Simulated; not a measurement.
# SeRb2Cl6, PBE: a self-consistent calculation at fixed positions

Program: an electronic-structure code (development build), plane waves with its own PAW datasets. The cell is strained, with displaced atoms. It was generated, and needn't be a real material.

## Input

Lengths are in Å, energies in eV and positions fractional. Keys for the starting density, mixing and convergence are left out.

```yaml
crystal:
  lattice:
    - [-0.019926, 4.998297, 4.740863]
    - [5.066867, -0.164958, 4.885894]
    - [5.002505, 5.078967, -0.100596]
  atoms:
    - { symbol: Se, position: [0.974904, 0.990115, 0.028144] }
    - { symbol: Rb, position: [0.242859, 0.250539, 0.269132] }
    - { symbol: Rb, position: [0.789499, 0.753008, 0.738226] }
    - { symbol: Cl, position: [0.751743, 0.242178, 0.232932] }
    - { symbol: Cl, position: [0.230918, 0.789092, 0.22771] }
    - { symbol: Cl, position: [0.2157, 0.755566, 0.801572] }
    - { symbol: Cl, position: [0.734176, 0.254627, 0.756029] }
    - { symbol: Cl, position: [0.241135, 0.234306, 0.758307] }
    - { symbol: Cl, position: [0.764825, 0.720723, 0.29484] }
kpoints:
  mp_grid: { grid: [3, 3, 3], shift: [0.5, 0.5, 0.0] }
magnetization:
  spin_polarized: false
scf:
  occupations: { method: fermi_dirac }
  lower_state_search: "off"
hamiltonian:
  pseudopotentials: { kind: paw }
  xc: pbe
basis:
  ecutwfc: 420
```

## Result

- Free energy: -18490.5097 eV per cell, -2054.5011 eV per atom (its zero depends on the PAW datasets)
- Energy extrapolated to zero smearing: -18490.5097 eV per cell
- Valence electrons: 76
- k-points at the start of the run: 14
- Spin: not polarised

Electrons near each atom are the smooth valence density's integral over a sphere (radii in Å: Se 1.40, Rb 1.40, Cl 1.28). The spheres may overlap, only waves up to 11 Å⁻¹ are summed, and the values aren't ionic charges.

| Atom | Electrons |
|---|---|
| Se 1 | 14.91 |
| Rb 2 | 7.45 |
| Rb 3 | 7.44 |
| Cl 4 | 6.22 |
| Cl 5 | 6.20 |
| Cl 6 | 6.23 |
| Cl 7 | 6.15 |
| Cl 8 | 6.17 |
| Cl 9 | 6.19 |

Long-wave Fourier components of the smooth valence density, as the integral over the cell of the density times exp(-iG·r), in electrons:

| h k l | d, Å | Re | Im |
|---|---|---|---|
| 0 1 0 | 5.924 | 15.3 | 0.49 |
| 0 0 1 | 5.826 | 14.6 | -2.25 |
| 1 0 0 | 5.697 | 18.0 | 2.12 |
| 1 1 1 | 5.671 | 16.3 | 0.67 |
| 1 0 1 | 5.116 | 11.3 | -2.49 |
| 0 1 1 | 5.044 | 11.7 | -1.24 |
| 1 1 0 | 4.859 | 11.1 | 3.88 |
| 1 -1 0 | 3.621 | 13.2 | -4.12 |
| 0 1 -1 | 3.613 | 13.3 | 2.85 |
| 1 1 2 | 3.563 | 13.0 | -4.65 |
| 1 2 1 | 3.514 | 12.9 | -2.08 |
| 1 0 -1 | 3.485 | 12.6 | 0.61 |
| 2 1 1 | 3.440 | 12.4 | 0.31 |
| 1 -1 1 | 3.126 | 7.71 | -0.89 |

This state isn't known to be the ground state.
